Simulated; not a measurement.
# Tl4O8C4, r2SCAN: a self-consistent calculation at fixed positions

Program: an electronic-structure code (development build), plane waves with its own PAW datasets. The cell matches entry 4308986 of the Crystallography Open Database, at 1.028 times its volume per atom.

## Input

Lengths are in Å, energies in eV and positions fractional. Keys for the starting density, mixing and convergence are left out.

```yaml
crystal:
  lattice:
    - [6.675263, 0.0, 0.0]
    - [0.0, 5.894408, 0.0]
    - [-1.077291, 0.0, 6.63674]
  atoms:
    - { symbol: Tl, position: [0.18837, 0.05659, 0.32438] }
    - { symbol: Tl, position: [0.81163, 0.55659, 0.17562] }
    - { symbol: Tl, position: [0.81163, 0.94341, 0.67562] }
    - { symbol: Tl, position: [0.18837, 0.44341, 0.82438] }
    - { symbol: O, position: [0.242, 0.931, 0.936] }
    - { symbol: O, position: [0.758, 0.431, 0.564] }
    - { symbol: O, position: [0.758, 0.069, 0.064] }
    - { symbol: O, position: [0.242, 0.569, 0.436] }
    - { symbol: O, position: [0.5128, 0.7424, 0.86] }
    - { symbol: O, position: [0.4872, 0.2424, 0.64] }
    - { symbol: O, position: [0.4872, 0.2576, 0.14] }
    - { symbol: O, position: [0.5128, 0.7576, 0.36] }
    - { symbol: C, position: [0.433, 0.908, 0.946] }
    - { symbol: C, position: [0.567, 0.408, 0.554] }
    - { symbol: C, position: [0.567, 0.092, 0.054] }
    - { symbol: C, position: [0.433, 0.592, 0.446] }
kpoints:
  mp_grid: { grid: [3, 3, 3], shift: [0.0, 0.5, 0.5] }
magnetization:
  spin_polarized: false
scf:
  occupations: { method: fermi_dirac }
  lower_state_search: "off"
hamiltonian:
  pseudopotentials: { kind: paw }
  xc: r2scan
basis:
  ecutwfc: 500
```

## Result

- Free energy: -51386.7154 eV per cell, -3211.6697 eV per atom (its zero depends on the PAW datasets)
- Energy extrapolated to zero smearing: -51386.7154 eV per cell
- Valence electrons: 116
- k-points at the start of the run: 10
- Spin: not polarised

Electrons near each atom are the smooth valence density's integral over a sphere (radii in Å: Tl 1.40, O 0.95, C 1.06). The spheres may overlap, only waves up to 11 Å⁻¹ are summed, and the values aren't ionic charges.

| Atom | Electrons |
|---|---|
| Tl 1 | 11.12 |
| Tl 2 | 11.12 |
| Tl 3 | 11.12 |
| Tl 4 | 11.12 |
| O 5 | 5.92 |
| O 6 | 5.92 |
| O 7 | 5.92 |
| O 8 | 5.92 |
| O 9 | 5.90 |
| O 10 | 5.90 |
| O 11 | 5.90 |
| O 12 | 5.90 |
| C 13 | 5.44 |
| C 14 | 5.44 |
| C 15 | 5.44 |
| C 16 | 5.44 |

Long-wave Fourier components of the smooth valence density, as its integral over the cell times exp(-iG·r), in electrons:

| h k l | d, Å | Re | Im |
|---|---|---|---|
| 1 0 0 | 6.589 | -17.2 | 0.00 |
| 0 1 1 | 4.407 | 10.3 | 0.00 |
| 0 1 -1 | 4.407 | 10.3 | 0.00 |
| 1 1 0 | 4.393 | -2.39 | 0.00 |
| 1 -1 0 | 4.393 | 2.39 | 0.00 |
| 1 1 -1 | 3.858 | 6.60 | 0.00 |
| 1 -1 -1 | 3.858 | 6.60 | 0.00 |
| 1 1 1 | 3.495 | -27.4 | 0.00 |
| 1 -1 1 | 3.495 | -27.4 | 0.00 |
| 0 0 2 | 3.318 | -1.19 | 0.00 |
| 2 0 0 | 3.295 | -15.7 | 0.00 |
| 1 0 -2 | 3.175 | -44.8 | 0.00 |
| 0 2 0 | 2.947 | 17.8 | 0.00 |
| 0 1 2 | 2.892 | -17.7 | 0.00 |

This state isn't known to be the ground state.
